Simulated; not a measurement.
# Co2V4, LDA: a self-consistent calculation at fixed positions

Program: an electronic-structure code (development build), plane waves with its own PAW datasets. The cell is a known structure type with other elements put in, at an estimated volume. It was generated, and needn't be a real material.

## Input

Lengths are in Å, energies in eV and positions fractional. Keys for the starting density, mixing and convergence are left out.

```yaml
crystal:
  lattice:
    - [0.0, 4.299027, 4.299027]
    - [4.299027, 0.0, 4.299027]
    - [4.299027, 4.299027, 0.0]
  atoms:
    - { symbol: Co, position: [0.0, 0.0, 0.0] }
    - { symbol: Co, position: [0.25, 0.25, 0.25] }
    - { symbol: V, position: [0.625, 0.625, 0.625] }
    - { symbol: V, position: [0.125, 0.625, 0.625] }
    - { symbol: V, position: [0.625, 0.625, 0.125] }
    - { symbol: V, position: [0.625, 0.125, 0.625] }
kpoints:
  mp_grid: { grid: [4, 4, 4], shift: [0.0, 0.0, 0.0] }
magnetization:
  spin_polarized: false
scf:
  occupations: { method: methfessel_paxton, width: 0.0124 }
  lower_state_search: "off"
hamiltonian:
  pseudopotentials: { kind: paw }
  xc: lda
basis:
  ecutwfc: 420
```

## Result

- Free energy: -21548.8072 eV per cell, -3591.4679 eV per atom (its zero depends on the PAW datasets)
- Energy extrapolated to zero smearing: -21548.8072 eV per cell
- Valence electrons: 86
- k-points at the start of the run: 8
- Spin: not polarised

Electrons near each atom are the smooth valence density's integral over a sphere (radii in Å: Co 1.39, V 1.40). The spheres may overlap, only waves up to 11 Å⁻¹ are summed, and the values aren't ionic charges.

| Atom | Electrons |
|---|---|
| Co 1 | 15.78 |
| Co 2 | 15.78 |
| V 3 | 11.60 |
| V 4 | 11.60 |
| V 5 | 11.60 |
| V 6 | 11.60 |

Long-wave Fourier components of the smooth valence density, as its integral over the cell times exp(-iG·r), in electrons:

| h k l | d, Å | Re | Im |
|---|---|---|---|
| 0 0 1 | 4.964 | -0.15 | 0.15 |
| 0 1 0 | 4.964 | -0.15 | 0.15 |
| 1 0 0 | 4.964 | -0.15 | 0.15 |
| 1 1 1 | 4.964 | -0.15 | -0.15 |
| 0 1 -1 | 3.040 | 25.4 | 0.00 |
| 1 0 -1 | 3.040 | 25.4 | 0.00 |
| 1 1 2 | 3.040 | 25.4 | 0.00 |
| 1 -1 0 | 3.040 | 25.4 | 0.00 |
| 1 2 1 | 3.040 | 25.4 | 0.00 |
| 2 1 1 | 3.040 | 25.4 | 0.00 |
| 0 1 2 | 2.592 | 21.8 | 21.8 |
| 0 2 1 | 2.592 | 21.8 | 21.8 |
| 1 0 2 | 2.592 | 21.8 | 21.8 |
| 1 1 -1 | 2.592 | 21.8 | -21.8 |

This state isn't known to be the ground state.
